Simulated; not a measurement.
# Tl2YCd, r2SCAN: a self-consistent calculation at fixed positions

Program: an electronic-structure code (development build), plane waves with its own PAW datasets. The cell is a known structure type with other elements put in, then strained and with its atoms displaced. It was generated, and needn't be a real material.

## Input

Lengths are in Å, energies in eV and positions fractional. Keys for the starting density, mixing and convergence are left out.

```yaml
crystal:
  lattice:
    - [-0.007174, 3.68353, 3.563156]
    - [3.705042, -0.044562, 3.600544]
    - [3.647289, 3.663164, 0.013191]
  atoms:
    - { symbol: Tl, position: [0.33521, 0.239421, 0.203979] }
    - { symbol: Tl, position: [0.674363, 0.766308, 0.780113] }
    - { symbol: "Y", position: [0.568332, 0.471343, 0.517482] }
    - { symbol: Cd, position: [0.050767, 0.984909, 0.981618] }
kpoints:
  mp_grid: { grid: [4, 4, 4], shift: [0.0, 0.0, 0.0] }
magnetization:
  spin_polarized: false
scf:
  occupations: { method: cold, width: 0.1001 }
  lower_state_search: "off"
hamiltonian:
  pseudopotentials: { kind: paw }
  xc: r2scan
basis:
  ecutwfc: 500
```

## Result

- Free energy: -35044.8935 eV per cell, -8761.2234 eV per atom (its zero depends on the PAW datasets)
- Energy extrapolated to zero smearing: -35044.8935 eV per cell
- Valence electrons: 57
- k-points at the start of the run: 36
- Spin: not polarised

Electrons near each atom are the smooth valence density's integral over a sphere (radii in Å: Tl 1.40, Y 1.40, Cd 1.40). The spheres may overlap, only waves up to 11 Å⁻¹ are summed, and the values aren't ionic charges.

| Atom | Electrons |
|---|---|
| Tl 1 | 11.47 |
| Tl 2 | 11.54 |
| Y 3 | 8.90 |
| Cd 4 | 18.77 |

Long-wave Fourier components of the smooth valence density, as its integral over the cell times exp(-iG·r), in electrons:

| h k l | d, Å | Re | Im |
|---|---|---|---|
| 0 1 0 | 4.267 | 10.6 | 0.20 |
| 1 0 0 | 4.208 | -0.08 | -1.79 |
| 1 1 1 | 4.199 | 12.7 | 0.81 |
| 0 0 1 | 4.179 | 13.2 | 2.89 |
| 1 0 1 | 3.695 | 4.08 | -6.72 |
| 0 1 1 | 3.679 | 5.27 | 3.08 |
| 1 1 0 | 3.575 | 5.59 | -4.13 |
| 1 -1 0 | 2.630 | 24.6 | -7.57 |
| 1 1 2 | 2.585 | 27.2 | -1.22 |
| 1 2 1 | 2.582 | 27.6 | -1.10 |
| 0 1 -1 | 2.578 | 27.3 | 0.20 |
| 2 1 1 | 2.561 | 22.6 | -8.23 |
| 1 0 -1 | 2.546 | 23.0 | -7.00 |
| 1 -1 1 | 2.238 | 4.20 | -0.90 |

This state isn't known to be the ground state.
